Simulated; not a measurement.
# Bi2O4BrAu, PBE: a self-consistent calculation at fixed positions

Program: an electronic-structure code (development build), plane waves with its own PAW datasets. The cell is a known structure type with other elements put in, then strained and with its atoms displaced. It was generated, and needn't be a real material.

## Input

Lengths are in Å, energies in eV and positions fractional. Keys for the starting density, mixing and convergence are left out.

```yaml
crystal:
  lattice:
    - [3.813604, -0.02893, 0.017889]
    - [-0.02893, 3.85494, -0.026643]
    - [0.042371, -0.063103, 8.971065]
  atoms:
    - { symbol: Bi, position: [0.492128, 0.47956, 0.720152] }
    - { symbol: Bi, position: [0.496453, 0.512771, 0.281415] }
    - { symbol: O, position: [0.51623, 0.972789, 0.834796] }
    - { symbol: O, position: [0.001757, 0.51069, 0.870605] }
    - { symbol: O, position: [0.521291, 0.0217, 0.155725] }
    - { symbol: O, position: [0.022705, 0.475678, 0.173481] }
    - { symbol: Br, position: [0.01279, 0.997968, 0.51028] }
    - { symbol: Au, position: [0.976498, 0.008661, 0.998359] }
kpoints:
  mp_grid: { grid: [5, 5, 2], shift: [0.5, 0.5, 0.5] }
magnetization:
  spin_polarized: false
scf:
  occupations: { method: fermi_dirac }
  lower_state_search: "off"
hamiltonian:
  pseudopotentials: { kind: paw }
  xc: pbe
basis:
  ecutwfc: 420
```

## Result

- Free energy: -42989.5604 eV per cell, -5373.6951 eV per atom (its zero depends on the PAW datasets)
- Energy extrapolated to zero smearing: -42989.4693 eV per cell
- Valence electrons: 80
- k-points at the start of the run: 25
- Spin: not polarised

Electrons near each atom are the smooth valence density's integral over a sphere (radii in Å: Bi 1.40, O 0.95, Br 1.40, Au 1.40). The spheres may overlap, only waves up to 11 Å⁻¹ are summed, and the values aren't ionic charges.

| Atom | Electrons |
|---|---|
| Bi 1 | 12.74 |
| Bi 2 | 12.87 |
| O 3 | 5.61 |
| O 4 | 5.55 |
| O 5 | 5.59 |
| O 6 | 5.64 |
| Br 7 | 6.11 |
| Au 8 | 17.58 |

Long-wave Fourier components of the smooth valence density, as its integral over the cell times exp(-iG·r), in electrons:

| h k l | d, Å | Re | Im |
|---|---|---|---|
| 0 0 1 | 8.970 | 19.2 | -0.15 |
| 0 0 2 | 4.485 | -8.09 | 0.55 |
| 0 1 0 | 3.854 | -1.39 | -1.42 |
| 1 0 0 | 3.813 | -1.58 | 1.41 |
| 0 1 -1 | 3.559 | 12.9 | -2.08 |
| 0 1 1 | 3.524 | 12.3 | 0.58 |
| 1 0 1 | 3.521 | 13.1 | 1.97 |
| 1 0 -1 | 3.498 | 13.5 | 3.14 |
| 0 0 3 | 2.990 | 0.89 | 3.43 |
| 0 1 -2 | 2.943 | 29.9 | 1.34 |
| 1 0 2 | 2.918 | 28.5 | 2.53 |
| 0 1 2 | 2.903 | 24.3 | -1.33 |
| 1 0 -2 | 2.892 | 29.2 | 1.12 |
| 1 -1 0 | 2.731 | 10.5 | 4.17 |

This state isn't known to be the ground state.
